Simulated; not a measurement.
# PbNiF5, r2SCAN: a self-consistent calculation at fixed positions

Program: an electronic-structure code (development build), plane waves with its own PAW datasets. The cell is a crystal's, with a point defect. It was generated, and needn't be a real material.

## Input

Lengths are in Å, energies in eV and positions fractional. Keys for the starting density, mixing and convergence are left out.

```yaml
crystal:
  lattice:
    - [2.573913, 4.426009, -0.008871]
    - [-2.583802, 4.431719, -0.035345]
    - [0.02701, -2.975439, 4.615875]
  atoms:
    - { symbol: Pb, position: [0.509512, 0.504106, 0.513416] }
    - { symbol: Ni, position: [0.009266, 0.984497, 0.982907] }
    - { symbol: F, position: [0.247528, 0.66226, 0.794767] }
    - { symbol: F, position: [0.631267, 0.909168, 0.796411] }
    - { symbol: F, position: [0.745163, 0.386675, 0.234978] }
    - { symbol: F, position: [0.069602, 0.759621, 0.227519] }
    - { symbol: F, position: [0.388519, 0.047004, 0.235004] }
kpoints:
  mp_grid: { grid: [4, 4, 4], shift: [0.0, 0.5, 0.0] }
magnetization:
  spin_polarized: false
scf:
  occupations: { method: cold, width: 0.0131 }
  lower_state_search: "off"
hamiltonian:
  pseudopotentials: { kind: paw }
  xc: r2scan
total_charge: 1
basis:
  ecutwfc: 500
```

## Result

- Free energy: -21816.7845 eV per cell, -3116.6835 eV per atom (its zero depends on the PAW datasets)
- Energy extrapolated to zero smearing: -21816.7844 eV per cell
- Valence electrons: 66
- k-points at the start of the run: 32
- Spin: not polarised

Electrons near each atom are the smooth valence density's integral over a sphere (radii in Å: Pb 1.40, Ni 1.38, F 0.96). The spheres may overlap, only waves up to 11 Å⁻¹ are summed, and the values aren't ionic charges.

| Atom | Electrons |
|---|---|
| Pb 1 | 11.81 |
| Ni 2 | 18.27 |
| F 3 | 6.77 |
| F 4 | 6.70 |
| F 5 | 6.66 |
| F 6 | 6.63 |
| F 7 | 6.64 |

Long-wave Fourier components of the smooth valence density, as its integral over the cell times exp(-iG·r), in electrons:

| h k l | d, Å | Re | Im |
|---|---|---|---|
| 0 0 1 | 4.601 | 11.0 | -4.40 |
| 1 0 0 | 4.242 | 1.97 | -2.39 |
| 1 1 -1 | 4.229 | 11.7 | 2.69 |
| 0 1 0 | 4.228 | 8.97 | 10.7 |
| 0 1 -1 | 3.771 | 31.8 | 2.83 |
| 1 0 -1 | 3.735 | 21.0 | 1.76 |
| 1 1 0 | 3.711 | 23.7 | 3.06 |
| 1 1 -2 | 2.735 | 20.6 | -2.85 |
| 1 0 1 | 2.733 | 19.6 | -4.72 |
| 0 1 1 | 2.711 | 13.0 | 4.39 |
| 1 -1 0 | 2.579 | 5.81 | -7.44 |
| 1 2 -1 | 2.565 | 12.5 | -4.42 |
| 2 1 -1 | 2.560 | 2.17 | 1.63 |
| 0 1 -2 | 2.362 | 6.64 | -8.48 |

This state isn't known to be the ground state.
